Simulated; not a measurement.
# Li2S6Ta2, a composed functional: a self-consistent calculation at fixed positions

Program: an electronic-structure code (development build), plane waves with its own PAW datasets. The cell is a known structure type with other elements put in, then strained and with its atoms displaced. It was generated, and needn't be a real material.

## Input

Lengths are in Å, energies in eV and positions fractional. Keys for the starting density, mixing and convergence are left out.

```yaml
crystal:
  lattice:
    - [6.213048, 0.205165, -0.144327]
    - [-2.928846, 5.400801, 0.020944]
    - [-0.121095, -0.049623, 5.214921]
  atoms:
    - { symbol: Li, position: [0.333331, 0.664001, 0.751216] }
    - { symbol: Li, position: [0.655617, 0.32101, 0.248508] }
    - { symbol: S, position: [0.175593, 0.340058, 0.256296] }
    - { symbol: S, position: [0.828663, 0.171121, 0.754683] }
    - { symbol: S, position: [0.66263, 0.8323, 0.254586] }
    - { symbol: S, position: [0.833251, 0.667505, 0.746948] }
    - { symbol: S, position: [0.173445, 0.833403, 0.250287] }
    - { symbol: S, position: [0.334743, 0.165617, 0.752732] }
    - { symbol: Ta, position: [0.00713, 0.999596, 0.003773] }
    - { symbol: Ta, position: [0.997063, 0.993619, 0.495149] }
kpoints:
  mp_grid: { grid: [3, 4, 4], shift: [0.0, 0.5, 0.5] }
magnetization:
  spin_polarized: false
scf:
  occupations: { method: methfessel_paxton, width: 0.066 }
  lower_state_search: "off"
hamiltonian:
  pseudopotentials: { kind: paw }
  xc: { exchange: r2scan, correlation: pbe }
total_charge: 1
basis:
  ecutwfc: 500
```

## Result

- Free energy: -25742.7028 eV per cell, -2574.2703 eV per atom (its zero depends on the PAW datasets)
- Energy extrapolated to zero smearing: -25742.7022 eV per cell
- Valence electrons: 67
- k-points at the start of the run: 24
- Spin: not polarised

Electrons near each atom are the smooth valence density's integral over a sphere (radii in Å: Li 1.40, S 1.32, Ta 1.40). The spheres may overlap, only waves up to 11 Å⁻¹ are summed, and the values aren't ionic charges.

| Atom | Electrons |
|---|---|
| Li 1 | 2.17 |
| Li 2 | 2.17 |
| S 3 | 5.59 |
| S 4 | 5.61 |
| S 5 | 5.62 |
| S 6 | 5.65 |
| S 7 | 5.79 |
| S 8 | 5.61 |
| Ta 9 | 12.31 |
| Ta 10 | 12.31 |

Long-wave Fourier components of the smooth valence density, as its integral over the cell times exp(-iG·r), in electrons:

| h k l | d, Å | Re | Im |
|---|---|---|---|
| 1 0 0 | 5.554 | 22.3 | -0.56 |
| 0 1 0 | 5.494 | 22.9 | 0.40 |
| 1 -1 0 | 5.255 | 22.1 | -0.72 |
| 0 0 1 | 5.210 | -0.15 | -0.54 |
| 1 0 -1 | 3.897 | 3.28 | -0.44 |
| 0 1 -1 | 3.812 | -2.80 | 0.03 |
| 1 -1 -1 | 3.758 | -3.22 | 0.14 |
| 0 1 1 | 3.750 | 2.99 | -1.02 |
| 1 0 1 | 3.710 | -3.14 | -0.57 |
| 1 -1 1 | 3.644 | 2.66 | -0.78 |
| 1 1 0 | 3.247 | 11.9 | 0.54 |
| 2 -1 0 | 3.099 | 11.5 | -0.82 |
| 1 -2 0 | 3.068 | 11.5 | -1.26 |
| 1 1 -1 | 2.804 | 0.01 | -0.31 |

This state isn't known to be the ground state.
